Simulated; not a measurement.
# Pd2Lu2, PBE: a self-consistent calculation at fixed positions

Program: an electronic-structure code (development build), plane waves with its own PAW datasets. The cell is strained, with displaced atoms. It was generated, and needn't be a real material.

## Input

Lengths are in Å, energies in eV and positions fractional. Keys for the starting density, mixing and convergence are left out.

```yaml
crystal:
  lattice:
    - [3.448779, 0.001478, -3.470769]
    - [-0.029778, 3.496682, -0.031257]
    - [3.307372, -0.061035, 3.329362]
  atoms:
    - { symbol: Pd, position: [0.944315, 0.506788, 0.543966] }
    - { symbol: Pd, position: [0.414961, 0.505618, 0.035052] }
    - { symbol: Lu, position: [0.970105, 0.083291, 0.998633] }
    - { symbol: Lu, position: [0.488984, 0.920683, 0.465511] }
kpoints:
  mp_grid: { grid: [4, 5, 4], shift: [0.5, 0.0, 0.0] }
magnetization:
  spin_polarized: false
scf:
  occupations: { method: fermi_dirac }
  lower_state_search: "off"
hamiltonian:
  pseudopotentials: { kind: paw }
  xc: pbe
basis:
  ecutwfc: 420
```

## Result

- Free energy: -43413.3048 eV per cell, -10853.3262 eV per atom (its zero depends on the PAW datasets)
- Energy extrapolated to zero smearing: -43413.2643 eV per cell
- Valence electrons: 86
- k-points at the start of the run: 40
- Spin: not polarised

Electrons near each atom are the smooth valence density's integral over a sphere (radii in Å: Pd 1.40, Lu 1.40). The spheres may overlap, only waves up to 11 Å⁻¹ are summed, and the values aren't ionic charges.

| Atom | Electrons |
|---|---|
| Pd 1 | 17.41 |
| Pd 2 | 17.46 |
| Lu 3 | 23.01 |
| Lu 4 | 23.04 |

Long-wave Fourier components of the smooth valence density, as its integral over the cell times exp(-iG·r), in electrons:

| h k l | d, Å | Re | Im |
|---|---|---|---|
| 1 0 0 | 4.893 | 0.88 | -0.03 |
| 0 0 1 | 4.692 | 0.69 | -3.52 |
| 0 1 0 | 3.496 | 6.46 | 0.62 |
| 1 0 -1 | 3.397 | 16.6 | -15.7 |
| 1 0 1 | 3.376 | 10.7 | 3.88 |
| 1 1 0 | 2.845 | 0.86 | -12.5 |
| 1 -1 0 | 2.844 | -3.45 | 19.5 |
| 0 1 -1 | 2.838 | -1.74 | -12.5 |
| 0 1 1 | 2.770 | 1.68 | -19.4 |
| 1 1 -1 | 2.459 | 43.6 | 11.8 |
| 1 -1 1 | 2.450 | 44.5 | 11.1 |
| 2 0 0 | 2.446 | 40.7 | 22.1 |
| 1 -1 -1 | 2.414 | 37.2 | 13.2 |
| 1 1 1 | 2.407 | 42.9 | 8.55 |

This state isn't known to be the ground state.
